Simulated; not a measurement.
# Pb2SrBe2, PBE: a self-consistent calculation at fixed positions

Program: an electronic-structure code (development build), plane waves with its own PAW datasets. The cell is a known structure type with other elements put in, then strained and with its atoms displaced. It was generated, and needn't be a real material.

## Input

Lengths are in Å, energies in eV and positions fractional. Keys for the starting density, mixing and convergence are left out.

```yaml
crystal:
  lattice:
    - [0.000437, 4.341969, 0.15562]
    - [4.22769, 0.000437, -0.034431]
    - [2.157257, 1.97598, -5.256471]
  atoms:
    - { symbol: Pb, position: [0.419568, 0.342329, 0.26746] }
    - { symbol: Pb, position: [0.624687, 0.624279, 0.767122] }
    - { symbol: Sr, position: [0.002794, 0.037623, 0.011744] }
    - { symbol: Be, position: [0.782919, 0.271084, 0.483266] }
    - { symbol: Be, position: [0.30713, 0.765316, 0.490279] }
kpoints:
  mp_grid: { grid: [5, 5, 4], shift: [0.0, 0.0, 0.5] }
magnetization:
  spin_polarized: false
scf:
  occupations: { method: fermi_dirac }
  lower_state_search: "off"
hamiltonian:
  pseudopotentials: { kind: paw }
  xc: pbe
basis:
  ecutwfc: 420
```

## Result

- Free energy: -27540.3275 eV per cell, -5508.0655 eV per atom (its zero depends on the PAW datasets)
- Energy extrapolated to zero smearing: -27540.3084 eV per cell
- Valence electrons: 42
- k-points at the start of the run: 50
- Spin: not polarised

Electrons near each atom are the smooth valence density's integral over a sphere (radii in Å: Pb 1.40, Sr 1.40, Be 1.31). The spheres may overlap, only waves up to 11 Å⁻¹ are summed, and the values aren't ionic charges.

| Atom | Electrons |
|---|---|
| Pb 1 | 12.52 |
| Pb 2 | 12.41 |
| Sr 3 | 8.17 |
| Be 4 | 1.88 |
| Be 5 | 1.95 |

Long-wave Fourier components of the smooth valence density, as its integral over the cell times exp(-iG·r), in electrons:

| h k l | d, Å | Re | Im |
|---|---|---|---|
| 0 0 1 | 5.306 | 4.68 | -0.74 |
| 1 0 0 | 4.118 | -9.39 | 2.13 |
| 0 1 1 | 3.949 | -8.98 | -1.83 |
| 1 0 1 | 3.914 | -4.81 | 2.20 |
| 0 1 0 | 3.905 | -6.08 | -2.66 |
| 1 1 1 | 3.028 | 18.2 | -3.27 |
| 1 -1 0 | 3.024 | 17.6 | -2.35 |
| 1 0 -1 | 2.843 | 12.9 | -0.04 |
| 0 1 2 | 2.735 | 12.4 | -2.50 |
| 1 -1 -1 | 2.701 | 7.79 | 0.52 |
| 0 1 -1 | 2.691 | 14.1 | 1.52 |
| 1 1 0 | 2.675 | 5.09 | -1.31 |
| 0 0 2 | 2.653 | -8.28 | 2.38 |
| 1 0 2 | 2.648 | 13.5 | -4.26 |

This state isn't known to be the ground state.
